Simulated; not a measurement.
# CoRuLi2, PBE0: a self-consistent calculation at fixed positions

Program: an electronic-structure code (development build), plane waves with its own PAW datasets. The cell is a known structure type with other elements put in, then strained and with its atoms displaced. It was generated, and needn't be a real material.

## Input

Lengths are in Å, energies in eV and positions fractional. Keys for the starting density, mixing and convergence are left out.

```yaml
crystal:
  lattice:
    - [-0.026336, 2.759716, 2.905253]
    - [2.949483, -0.049128, 2.928045]
    - [2.951652, 2.784677, -0.051297]
  atoms:
    - { symbol: Co, position: [0.952954, 0.934131, 0.040193] }
    - { symbol: Ru, position: [0.659545, 0.815005, 0.794736] }
    - { symbol: Li, position: [0.197799, 0.373887, 0.271848] }
    - { symbol: Li, position: [0.534497, 0.554082, 0.458793] }
kpoints:
  mp_grid: { grid: [3, 3, 3], shift: [0, 0, 0] }
magnetization:
  spin_polarized: false
scf:
  occupations: { method: gaussian, width: 0.1525 }
hamiltonian:
  pseudopotentials: { kind: paw }
  xc: pbe0
basis:
  ecutwfc: 420
```

## Result

The hybrid ran on the mesh above. Its free energy and density were then corrected to a 5×5×5 mesh, by adding the change that a PBE run showed between the two meshes.

- Free energy: -11410.0377 eV per cell, -2852.5094 eV per atom (its zero depends on the PAW datasets)
- Valence electrons: 39
- k-points at the start of the run: 14
- Spin: not polarised

Electrons near each atom are the smooth valence density's integral over a sphere (radii in Å: Co 1.39, Ru 1.40, Li 1.40). The spheres may overlap, only waves up to 11 Å⁻¹ are summed, and the values aren't ionic charges.

| Atom | Electrons |
|---|---|
| Co 1 | 17.07 |
| Ru 2 | 15.26 |
| Li 3 | 3.76 |
| Li 4 | 3.51 |

Long-wave Fourier components of the smooth valence density, as its integral over the cell times exp(-iG·r), in electrons:

| h k l | d, Å | Re | Im |
|---|---|---|---|
| 0 0 1 | 3.376 | 13.7 | 4.30 |
| 0 1 0 | 3.375 | 13.1 | 14.4 |
| 1 0 0 | 3.336 | 5.71 | 11.3 |
| 1 1 1 | 3.297 | 9.75 | -2.29 |
| 0 1 1 | 2.963 | 5.78 | 9.49 |
| 1 1 0 | 2.941 | 0.00 | 6.51 |
| 1 0 1 | 2.796 | 3.54 | -2.31 |
| 1 0 -1 | 2.098 | 15.3 | 9.81 |
| 1 2 1 | 2.078 | 13.1 | 2.15 |
| 0 1 -1 | 2.053 | 15.9 | 3.57 |
| 1 -1 0 | 2.042 | 15.1 | 5.29 |
| 1 1 2 | 2.025 | 17.5 | -1.38 |
| 2 1 1 | 2.001 | 15.0 | 8.02 |
| 1 1 -1 | 1.783 | 1.53 | 10.9 |

This state isn't known to be the ground state.
